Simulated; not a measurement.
# SbIn, r2SCAN: a self-consistent calculation at fixed positions

Program: an electronic-structure code (development build), plane waves with its own PAW datasets. The cell is a known structure type with other elements put in, then strained and with its atoms displaced. It was generated, and needn't be a real material.

## Input

Lengths are in Å, energies in eV and positions fractional. Keys for the starting density, mixing and convergence are left out.

```yaml
crystal:
  lattice:
    - [-0.015807, 2.999637, 3.102783]
    - [3.212488, -0.044891, 3.131867]
    - [3.111497, 2.927731, 0.056099]
  atoms:
    - { symbol: Sb, position: [0.56184, 0.572364, 0.447253] }
    - { symbol: In, position: [0.961558, 0.942787, 0.042573] }
kpoints:
  mp_grid: { grid: [5, 5, 5], shift: [0.5, 0.0, 0.0] }
magnetization:
  spin_polarized: false
scf:
  occupations: { method: fermi_dirac }
  lower_state_search: "off"
hamiltonian:
  pseudopotentials: { kind: paw }
  xc: r2scan
basis:
  ecutwfc: 500
```

## Result

- Free energy: -12109.9603 eV per cell, -6054.9802 eV per atom (its zero depends on the PAW datasets)
- Energy extrapolated to zero smearing: -12109.9450 eV per cell
- Valence electrons: 28
- k-points at the start of the run: 63
- Spin: not polarised

Electrons near each atom are the smooth valence density's integral over a sphere (radii in Å: Sb 1.40, In 1.40). The spheres may overlap, only waves up to 11 Å⁻¹ are summed, and the values aren't ionic charges.

| Atom | Electrons |
|---|---|
| Sb 1 | 13.26 |
| In 2 | 11.55 |

Long-wave Fourier components of the smooth valence density, as its integral over the cell times exp(-iG·r), in electrons:

| h k l | d, Å | Re | Im |
|---|---|---|---|
| 0 1 0 | 3.620 | -1.06 | 7.57 |
| 1 0 0 | 3.579 | -1.03 | 5.91 |
| 1 1 1 | 3.551 | -0.70 | 7.78 |
| 0 0 1 | 3.468 | -1.28 | -5.48 |
| 0 1 1 | 3.167 | 17.0 | -0.41 |
| 1 1 0 | 3.088 | 12.4 | -2.41 |
| 1 0 1 | 2.984 | 16.3 | -0.70 |
| 1 2 1 | 2.242 | 8.03 | -1.88 |
| 1 -1 0 | 2.215 | 12.0 | -0.21 |
| 1 0 -1 | 2.181 | 9.48 | -1.60 |
| 2 1 1 | 2.156 | 8.31 | -2.07 |
| 0 1 -1 | 2.136 | 8.59 | -1.35 |
| 1 1 2 | 2.132 | 11.4 | -0.78 |
| 0 2 1 | 1.929 | -0.59 | 5.08 |

This state isn't known to be the ground state.
